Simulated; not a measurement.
# SmBi5Br, r2SCAN: a self-consistent calculation at fixed positions

Program: an electronic-structure code (development build), plane waves with its own PAW datasets. The cell is a crystal's, with a point defect. It was generated, and needn't be a real material.

## Input

Lengths are in Å, energies in eV and positions fractional. Keys for the starting density, mixing and convergence are left out.

```yaml
crystal:
  lattice:
    - [3.283758, 5.832495, 0.009524]
    - [-3.322239, 5.854713, -0.032744]
    - [0.034145, -0.01083, 5.31554]
  atoms:
    - { symbol: Sm, position: [0.977779, 0.996699, 0.98185] }
    - { symbol: Bi, position: [0.34543, 0.34404, 6.9e-05] }
    - { symbol: Bi, position: [0.688347, 0.648756, 0.980832] }
    - { symbol: Bi, position: [0.498902, 0.496393, 0.492821] }
    - { symbol: Bi, position: [0.479741, 0.027309, 0.484208] }
    - { symbol: Bi, position: [0.00559, 0.501763, 0.510883] }
    - { symbol: Br, position: [0.99372, 0.165041, 0.467669] }
kpoints:
  mp_grid: { grid: [3, 3, 4], shift: [0.0, 0.5, 0.5] }
magnetization:
  spin_polarized: false
scf:
  occupations: { method: fermi_dirac }
  lower_state_search: standard
hamiltonian:
  pseudopotentials: { kind: paw }
  xc: r2scan
basis:
  ecutwfc: 500
```

## Result

- Free energy: -73099.3236 eV per cell, -10442.7605 eV per atom (its zero depends on the PAW datasets)
- Energy extrapolated to zero smearing: -73099.2215 eV per cell
- Valence electrons: 98
- k-points at the start of the run: 18
- Spin: not polarised

Electrons near each atom are the smooth valence density's integral over a sphere (radii in Å: Sm 1.40, Bi 1.40, Br 1.40). The spheres may overlap, only waves up to 11 Å⁻¹ are summed, and the values aren't ionic charges.

| Atom | Electrons |
|---|---|
| Sm 1 | 13.65 |
| Bi 2 | 12.87 |
| Bi 3 | 12.85 |
| Bi 4 | 12.87 |
| Bi 5 | 12.85 |
| Bi 6 | 13.05 |
| Br 7 | 6.52 |

Long-wave Fourier components of the smooth valence density, as its integral over the cell times exp(-iG·r), in electrons:

| h k l | d, Å | Re | Im |
|---|---|---|---|
| 1 1 0 | 5.843 | -7.53 | -0.07 |
| 0 1 0 | 5.767 | -10.9 | -6.95 |
| 1 0 0 | 5.734 | -5.62 | 1.22 |
| 0 0 1 | 5.315 | -4.33 | 0.90 |
| 1 1 -1 | 3.940 | 9.13 | 4.71 |
| 0 1 -1 | 3.934 | 9.10 | 6.31 |
| 1 1 1 | 3.924 | 9.44 | 4.64 |
| 1 0 1 | 3.916 | 5.65 | 6.00 |
| 0 1 1 | 3.883 | 5.25 | 3.98 |
| 1 0 -1 | 3.881 | 8.34 | 1.96 |
| 1 2 0 | 3.365 | 16.8 | -1.54 |
| 2 1 0 | 3.346 | 19.6 | -2.14 |
| 1 -1 0 | 3.303 | 19.8 | -0.58 |
| 2 2 0 | 2.922 | 20.9 | 0.69 |

This state isn't known to be the ground state.
